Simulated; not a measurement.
# V2Cl2O2, a composed functional: a self-consistent calculation at fixed positions

Program: an electronic-structure code (development build), plane waves with its own PAW datasets. The cell is a slab in vacuum. It was generated, and needn't be a real material.

## Input

Lengths are in Å, energies in eV and positions fractional. Keys for the starting density, mixing and convergence are left out.

```yaml
crystal:
  lattice:
    - [3.356556, 0.0, 0.0]
    - [-0.002374, -3.846484, 0.0]
    - [0.0, 0.0, 19.250554]
  atoms:
    - { symbol: V, position: [0.540959, 0.018253, 0.016199], spin: 2.0 }
    - { symbol: V, position: [0.049949, 0.513088, 0.34581], spin: 2.0 }
    - { symbol: Cl, position: [0.046354, 0.025401, 0.106848] }
    - { symbol: Cl, position: [0.597829, 0.523915, 0.247393] }
    - { symbol: O, position: [0.053694, 0.973374, 0.375407] }
    - { symbol: O, position: [0.519999, 0.56159, 0.403196] }
kpoints:
  mp_grid: { grid: [5, 5, 1], shift: [0.0, 0.5, 0.0] }
magnetization:
  spin_polarized: true
scf:
  occupations: { method: fermi_dirac, width: 0.1148 }
hamiltonian:
  pseudopotentials: { kind: paw }
  xc: { exchange: { pbe: 0.62, rpbe: 0.38 }, correlation: pbe }
basis:
  ecutwfc: 420
```

## Result

- Free energy: -9125.4796 eV per cell, -1520.9133 eV per atom (its zero depends on the PAW datasets)
- Energy extrapolated to zero smearing: -9125.3664 eV per cell
- Valence electrons: 52
- k-points at the start of the run: 13
- Spin: collinear
- Total spin moment of the cell: about 3.9 μB

Electrons near each atom are the smooth valence density's integral over a sphere (radii in Å: V 1.40, Cl 1.28, O 0.95). The spheres may overlap, only waves up to 11 Å⁻¹ are summed, and the values aren't ionic charges. The spin moments are the program's own, from other spheres that don't overlap.

| Atom | Electrons | Spin moment, μB |
|---|---|---|
| V 1 | 11.73 | 2.63 |
| V 2 | 12.41 | 0.55 |
| Cl 3 | 6.21 | -0.01 |
| Cl 4 | 6.18 | -0.01 |
| O 5 | 5.49 | -0.25 |
| O 6 | 5.45 | -0.34 |

Long-wave Fourier components of the smooth valence density, as its integral over the cell times exp(-iG·r), in electrons:

| h k l | d, Å | Re | Im |
|---|---|---|---|
| 0 0 1 | 19.251 | 1.79 | -30.7 |
| 0 0 2 | 9.625 | 4.65 | 13.6 |
| 0 0 3 | 6.417 | 24.4 | -15.1 |
| 0 0 4 | 4.813 | -6.87 | -9.67 |
| 0 0 5 | 3.850 | 11.6 | 3.91 |
| 0 1 0 | 3.846 | 0.49 | 2.38 |
| 0 1 1 | 3.772 | 20.7 | 3.29 |
| 0 1 -1 | 3.772 | 15.9 | -11.7 |
| 0 1 2 | 3.572 | 11.8 | -15.2 |
| 0 1 -2 | 3.572 | 20.0 | 12.2 |
| 1 0 0 | 3.357 | 0.01 | -0.20 |
| 1 0 1 | 3.307 | -10.6 | -1.95 |
| 1 0 -1 | 3.307 | -8.37 | 8.91 |
| 0 1 3 | 3.299 | 1.65 | -6.25 |

This state isn't known to be the ground state.
